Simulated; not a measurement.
# Na2P4, r2SCAN: a self-consistent calculation at fixed positions

Program: an electronic-structure code (development build), plane waves with its own PAW datasets. The system is an isolated atom, molecule or cluster in a periodic box.

## Input

Lengths are in Å, energies in eV and positions fractional. Keys for the starting density, mixing and convergence are left out.

```yaml
crystal:
  lattice:
    - [14.233181, 0.0, 0.0]
    - [0.0, 14.233181, 0.0]
    - [0.0, 0.0, 14.233181]
  atoms:
    - { symbol: Na, position: [0.286161818, 0.5, 0.5] }
    - { symbol: P, position: [0.393080909, 0.309751428, 0.5] }
    - { symbol: P, position: [0.393080909, 0.549493537, 0.689229872] }
    - { symbol: P, position: [0.393080909, 0.549493537, 0.310770128] }
    - { symbol: P, position: [0.702632417, 0.5589636, 0.5] }
    - { symbol: Na, position: [0.5, 0.5, 0.5] }
kpoints:
  mp_grid: { grid: [1, 1, 1], shift: [0.0, 0.0, 0.0] }
magnetization:
  spin_polarized: false
scf:
  occupations: { method: fermi_dirac }
  lower_state_search: "off"
hamiltonian:
  pseudopotentials: { kind: paw }
  xc: r2scan
basis:
  ecutwfc: 500
```

## Result

- Free energy: -5998.2053 eV per cell, -999.7009 eV per atom (its zero depends on the PAW datasets)
- Energy extrapolated to zero smearing: -5997.7379 eV per cell
- Valence electrons: 38
- k-points at the start of the run: 1
- Spin: not polarised

Electrons near each atom are the smooth valence density's integral over a sphere (radii in Å: Na 1.40, P 1.39). The spheres may overlap, only waves up to 11 Å⁻¹ are summed, and the values aren't ionic charges.

| Atom | Electrons |
|---|---|
| Na 1 | 8.15 |
| P 2 | 3.77 |
| P 3 | 3.78 |
| P 4 | 3.78 |
| P 5 | 3.76 |
| Na 6 | 8.19 |

Long-wave Fourier components of the smooth valence density, as its integral over the cell times exp(-iG·r), in electrons:

| h k l | d, Å | Re | Im |
|---|---|---|---|
| 0 0 1 | 14.233 | -30.5 | 0.00 |
| 0 1 0 | 14.233 | -32.8 | 0.17 |
| 1 0 0 | 14.233 | -23.5 | -12.8 |
| 0 1 1 | 10.064 | 26.2 | 1.60 |
| 0 1 -1 | 10.064 | 26.2 | 1.60 |
| 1 0 1 | 10.064 | 18.1 | 8.81 |
| 1 0 -1 | 10.064 | 18.1 | 8.81 |
| 1 1 0 | 10.064 | 17.5 | 11.3 |
| 1 -1 0 | 10.064 | 22.6 | 9.97 |
| 1 1 1 | 8.217 | -11.8 | -9.06 |
| 1 1 -1 | 8.217 | -11.8 | -9.06 |
| 1 -1 1 | 8.217 | -18.7 | -5.16 |
| 1 -1 -1 | 8.217 | -18.7 | -5.16 |
| 0 0 2 | 7.117 | 18.6 | 0.00 |

This state isn't known to be the ground state.
